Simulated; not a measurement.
# Te4Au2Cl2, a composed functional: a self-consistent calculation at fixed positions

Program: an electronic-structure code (development build), plane waves with its own PAW datasets. The cell is a known structure type with other elements put in, at an estimated volume, with no exact symmetry. It was generated, and needn't be a real material.

## Input

Lengths are in Å, energies in eV and positions fractional. Keys for the starting density, mixing and convergence are left out.

```yaml
crystal:
  lattice:
    - [3.85543917, 0.0039974, 0.03290911]
    - [1.92181917, -5.7485459, 0.02942031]
    - [-0.07181927, 0.01917005, -8.58345164]
  atoms:
    - { symbol: Te, position: [0.688323, 0.759675, 0.943596] }
    - { symbol: Te, position: [0.410902, 0.209287, 0.445231] }
    - { symbol: Te, position: [0.391003, 0.199155, 0.053543] }
    - { symbol: Te, position: [0.539654, 0.800875, 0.574712] }
    - { symbol: Au, position: [0.050363, 0.819386, 0.737668] }
    - { symbol: Au, position: [0.893607, 0.185953, 0.242128] }
    - { symbol: Cl, position: [0.829111, 0.347867, 0.800045] }
    - { symbol: Cl, position: [0.214876, 0.651588, 0.276298] }
kpoints:
  mp_grid: { grid: [5, 3, 2], shift: [0.5, 0.5, 0.5] }
magnetization:
  spin_polarized: false
scf:
  occupations: { method: fermi_dirac }
  lower_state_search: "off"
hamiltonian:
  pseudopotentials: { kind: paw }
  xc: { exchange: { rpw86: 0.37, rpbe: 0.63 }, correlation: pbesol }
basis:
  ecutwfc: 420
```

## Result

- Free energy: -56643.8481 eV per cell, -7080.4810 eV per atom (its zero depends on the PAW datasets)
- Energy extrapolated to zero smearing: -56643.8281 eV per cell
- Valence electrons: 116
- k-points at the start of the run: 15
- Spin: not polarised

Electrons near each atom are the smooth valence density's integral over a sphere (radii in Å: Te 1.40, Au 1.40, Cl 1.28). The spheres may overlap, only waves up to 11 Å⁻¹ are summed, and the values aren't ionic charges.

| Atom | Electrons |
|---|---|
| Te 1 | 14.28 |
| Te 2 | 14.25 |
| Te 3 | 14.29 |
| Te 4 | 14.50 |
| Au 5 | 18.42 |
| Au 6 | 18.17 |
| Cl 7 | 6.25 |
| Cl 8 | 6.20 |

Long-wave Fourier components of the smooth valence density, as its integral over the cell times exp(-iG·r), in electrons:

| h k l | d, Å | Re | Im |
|---|---|---|---|
| 0 0 1 | 8.582 | 1.15 | 1.63 |
| 0 1 0 | 5.750 | 19.2 | 0.18 |
| 0 1 -1 | 4.787 | 34.6 | -2.84 |
| 0 1 1 | 4.767 | -40.0 | -2.30 |
| 0 0 2 | 4.291 | -3.59 | -0.88 |
| 1 0 0 | 3.658 | -5.66 | 3.84 |
| 1 1 0 | 3.653 | -7.13 | 3.37 |
| 0 1 -2 | 3.447 | -2.22 | 4.13 |
| 0 1 2 | 3.432 | 3.68 | -8.12 |
| 1 0 -1 | 3.383 | 9.69 | 5.33 |
| 1 1 -1 | 3.382 | -5.48 | 4.55 |
| 1 0 1 | 3.347 | 2.10 | 10.8 |
| 1 1 1 | 3.340 | -5.05 | -3.41 |
| 0 2 0 | 2.875 | -48.6 | -2.81 |

This state isn't known to be the ground state.
